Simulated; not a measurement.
# CuCd2P2O8, a composed functional: a self-consistent calculation at fixed positions

Program: an electronic-structure code (development build), plane waves with its own PAW datasets. The cell is strained, with displaced atoms. It was generated, and needn't be a real material.

## Input

Lengths are in Å, energies in eV and positions fractional. Keys for the starting density, mixing and convergence are left out.

```yaml
crystal:
  lattice:
    - [4.930316, -0.093438, 0.00812]
    - [1.86614, 5.307093, -0.017256]
    - [0.41831, 1.78491, 6.52871]
  atoms:
    - { symbol: Cu, position: [0.001119, 0.002212, 0.996] }
    - { symbol: Cd, position: [0.282537, 0.289114, 0.327835] }
    - { symbol: Cd, position: [0.686845, 0.737448, 0.678837] }
    - { symbol: P, position: [0.396226, 0.302897, 0.806262] }
    - { symbol: P, position: [0.637164, 0.672122, 0.207732] }
    - { symbol: O, position: [0.80894, 0.405355, 0.304178] }
    - { symbol: O, position: [0.197715, 0.59811, 0.676046] }
    - { symbol: O, position: [0.297061, 0.696008, 0.176313] }
    - { symbol: O, position: [0.702983, 0.315435, 0.833565] }
    - { symbol: O, position: [0.239755, 0.219721, 0.99613] }
    - { symbol: O, position: [0.791812, 0.761775, 0.009505] }
    - { symbol: O, position: [0.357404, 0.14011, 0.639328] }
    - { symbol: O, position: [0.635965, 0.845299, 0.339501] }
kpoints:
  mp_grid: { grid: [4, 4, 3], shift: [0.0, 0.0, 0.0] }
magnetization:
  spin_polarized: false
scf:
  occupations: { method: fermi_dirac }
  lower_state_search: "off"
hamiltonian:
  pseudopotentials: { kind: paw }
  xc: { exchange: { pbe: 0.27, b88: 0.73 }, correlation: lyp }
basis:
  ecutwfc: 420
```

## Result

- Free energy: -29232.6703 eV per cell, -2248.6669 eV per atom (its zero depends on the PAW datasets)
- Energy extrapolated to zero smearing: -29232.6047 eV per cell
- Valence electrons: 117
- k-points at the start of the run: 26
- Spin: not polarised

Electrons near each atom are the smooth valence density's integral over a sphere (radii in Å: Cu 1.40, Cd 1.40, P 1.39, O 0.95). The spheres may overlap, only waves up to 11 Å⁻¹ are summed, and the values aren't ionic charges.

| Atom | Electrons |
|---|---|
| Cu 1 | 18.79 |
| Cd 2 | 18.67 |
| Cd 3 | 18.57 |
| P 4 | 8.58 |
| P 5 | 9.88 |
| O 6 | 5.96 |
| O 7 | 5.71 |
| O 8 | 5.77 |
| O 9 | 5.86 |
| O 10 | 5.94 |
| O 11 | 5.90 |
| O 12 | 5.78 |
| O 13 | 5.95 |

Long-wave Fourier components of the smooth valence density, as the integral over the cell of the density times exp(-iG·r), in electrons:

| h k l | d, Å | Re | Im |
|---|---|---|---|
| 0 0 1 | 6.535 | 9.24 | -0.44 |
| 0 1 0 | 5.156 | 3.84 | 0.78 |
| 0 1 1 | 4.686 | 4.22 | 2.96 |
| 1 0 0 | 4.680 | -1.89 | -1.03 |
| 1 1 0 | 4.168 | -21.3 | -1.39 |
| 1 0 -1 | 3.856 | 37.4 | 4.31 |
| 1 1 1 | 3.855 | 27.1 | 0.84 |
| 1 0 1 | 3.757 | 5.63 | -0.35 |
| 0 1 -1 | 3.615 | 29.2 | -3.18 |
| 0 0 2 | 3.267 | -9.95 | 0.54 |
| 1 1 -1 | 3.250 | 25.8 | -1.14 |
| 0 1 2 | 3.158 | 53.4 | -3.98 |
| 1 -1 0 | 3.030 | 40.0 | 2.77 |
| 1 -1 -1 | 2.948 | 5.73 | -3.55 |

This state isn't known to be the ground state.
